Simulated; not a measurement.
# Nd2Cr2As2O2AlLiSi, r2SCAN +U: a self-consistent calculation at fixed positions

Program: an electronic-structure code (development build), plane waves with its own PAW datasets. The cell is a stack of two films. It was generated, and needn't be a real material.

## Input

Lengths are in Å, energies in eV and positions fractional. Keys for the starting density, mixing and convergence are left out.

```yaml
crystal:
  lattice:
    - [4.137606, 0.000402, 0.001662]
    - [0.000402, 4.145614, -0.000531]
    - [0.004902, -0.001567, 12.254224]
  atoms:
    - { symbol: Nd, position: [0.64814, 0.646158, 0.058687] }
    - { symbol: Nd, position: [0.129043, 0.223825, 0.55049] }
    - { symbol: Cr, position: [0.144568, 0.622093, 0.308216] }
    - { symbol: Cr, position: [0.650561, 0.151615, 0.287151] }
    - { symbol: As, position: [0.636251, 0.627603, 0.413408] }
    - { symbol: As, position: [0.194239, 0.193032, 0.167618] }
    - { symbol: O, position: [0.1709, 0.683462, 0.654895] }
    - { symbol: O, position: [0.678967, 0.175126, 0.655645] }
    - { symbol: Al, position: [0.270722, 0.304331, 0.767609] }
    - { symbol: Li, position: [0.782581, 0.819294, 0.763004] }
    - { symbol: Si, position: [0.221222, 0.812526, 0.894571] }
kpoints:
  mp_grid: { grid: [4, 4, 2], shift: [0.0, 0.0, 0.0] }
magnetization:
  spin_polarized: false
scf:
  occupations: { method: fermi_dirac }
hamiltonian:
  pseudopotentials: { kind: paw }
  xc: r2scan
  hubbard:
    projectors: all-electron-ortho-atomic
    sites:
      - { species: Cr, l: d, u_eff: 3.03 }
      - { species: Nd, l: f, u_eff: 5.65 }
      - { species: O, l: p, u_eff: 4.03 }
total_charge: 2
basis:
  ecutwfc: 500
```

## Result

- Free energy: -33709.3308 eV per cell, -3064.4846 eV per atom (its zero depends on the PAW datasets)
- Energy extrapolated to zero smearing: -33709.1901 eV per cell
- Valence electrons: 106
- k-points at the start of the run: 20
- Spin: not polarised

Electrons near each atom are the smooth valence density's integral over a sphere (radii in Å: Nd 1.40, Cr 1.40, As 1.40, O 0.95, Al 1.40, Li 1.40, Si 1.40). The spheres may overlap, only waves up to 11 Å⁻¹ are summed, and the values aren't ionic charges.

| Atom | Electrons |
|---|---|
| Nd 1 | 11.41 |
| Nd 2 | 11.32 |
| Cr 3 | 13.17 |
| Cr 4 | 13.14 |
| As 5 | 14.20 |
| As 6 | 14.18 |
| O 7 | 5.62 |
| O 8 | 5.63 |
| Al 9 | 1.81 |
| Li 10 | 2.96 |
| Si 11 | 3.05 |

Eigenvalues of the Hubbard occupation matrices (for one spin):

- Nd 1 4f: 0.00 0.00 0.00 0.00 0.00 0.73 0.99
- Nd 2 4f: 0.01 0.01 0.01 0.01 0.02 0.52 0.99
- Cr 3 3d: 0.13 0.20 0.58 0.75 0.82
- Cr 4 3d: 0.14 0.16 0.57 0.75 0.84
- O 7 2p: 0.75 0.81 0.91
- O 8 2p: 0.77 0.82 0.90

Long-wave Fourier components of the smooth valence density, as its integral over the cell times exp(-iG·r), in electrons:

| h k l | d, Å | Re | Im |
|---|---|---|---|
| 0 0 1 | 12.254 | -16.7 | -29.1 |
| 0 0 2 | 6.127 | -11.8 | -6.91 |
| 0 1 0 | 4.146 | -8.11 | -2.51 |
| 1 0 0 | 4.138 | -1.80 | -1.98 |
| 0 0 3 | 4.085 | 13.4 | 2.20 |
| 0 1 -1 | 3.927 | 8.58 | -2.95 |
| 0 1 1 | 3.927 | 0.72 | 7.93 |
| 1 0 1 | 3.921 | -2.71 | 3.41 |
| 1 0 -1 | 3.919 | -2.30 | -6.08 |
| 0 1 -2 | 3.434 | 9.96 | 18.1 |
| 0 1 2 | 3.433 | -26.7 | -0.67 |
| 1 0 2 | 3.430 | -16.4 | -1.93 |
| 1 0 -2 | 3.428 | 8.12 | 14.0 |
| 0 0 4 | 3.064 | -7.32 | -6.49 |

A later search on this cell and these settings reached a state 1.1 meV per atom lower, so the state above isn't the ground state.
